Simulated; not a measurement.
# CoO2H2, PBE: a self-consistent calculation at fixed positions

Program: an electronic-structure code (development build), plane waves with its own PAW datasets. The cell is strained, with displaced atoms. It was generated, and needn't be a real material.

## Input

Lengths are in Å, energies in eV and positions fractional. Keys for the starting density, mixing and convergence are left out.

```yaml
crystal:
  lattice:
    - [3.088301, -0.008005, 0.040149]
    - [-1.551083, 2.628357, -0.068564]
    - [0.058636, -0.081772, 4.535423]
  atoms:
    - { symbol: Co, position: [0.998581, 0.000812, 0.996081] }
    - { symbol: O, position: [0.33073, 0.664505, 0.223175] }
    - { symbol: O, position: [0.673937, 0.335182, 0.78102] }
    - { symbol: H, position: [0.331161, 0.669531, 0.425018] }
    - { symbol: H, position: [0.669068, 0.331947, 0.571381] }
kpoints:
  mp_grid: { grid: [7, 7, 4], shift: [0.5, 0.5, 0.0] }
magnetization:
  spin_polarized: false
scf:
  occupations: { method: fermi_dirac }
  lower_state_search: "off"
hamiltonian:
  pseudopotentials: { kind: paw }
  xc: pbe
basis:
  ecutwfc: 420
```

## Result

- Free energy: -6291.0614 eV per cell, -1258.2123 eV per atom (its zero depends on the PAW datasets)
- Energy extrapolated to zero smearing: -6290.9924 eV per cell
- Valence electrons: 31
- k-points at the start of the run: 99
- Spin: not polarised

Electrons near each atom are the smooth valence density's integral over a sphere (radii in Å: Co 1.39, O 0.95, H 0.66). The spheres may overlap, only waves up to 11 Å⁻¹ are summed, and the values aren't ionic charges.

| Atom | Electrons |
|---|---|
| Co 1 | 17.06 |
| O 2 | 5.92 |
| O 3 | 5.89 |
| H 4 | 1.21 |
| H 5 | 1.10 |

Long-wave Fourier components of the smooth valence density, as the integral over the cell of the density times exp(-iG·r), in electrons:

| h k l | d, Å | Re | Im |
|---|---|---|---|
| 0 0 1 | 4.532 | 15.3 | 0.31 |
| 1 -1 0 | 2.666 | 7.10 | 0.24 |
| 1 0 0 | 2.656 | 7.47 | 0.15 |
| 0 1 0 | 2.623 | 7.13 | -0.05 |
| 1 -1 1 | 2.340 | 17.0 | 0.28 |
| 0 1 -1 | 2.307 | 4.04 | -0.43 |
| 1 0 1 | 2.295 | 3.93 | 0.56 |
| 1 0 -1 | 2.288 | 16.9 | -0.19 |
| 0 0 2 | 2.266 | 4.31 | 0.72 |
| 1 -1 -1 | 2.258 | 4.08 | -0.11 |
| 0 1 1 | 2.235 | 16.4 | 0.15 |
| 1 -1 2 | 1.762 | 11.8 | 0.36 |
| 0 1 -2 | 1.746 | 9.63 | -0.45 |
| 1 0 2 | 1.727 | 9.31 | 0.47 |

This state isn't known to be the ground state. Spin polarisation was switched off, and a magnetic state may lie much lower.
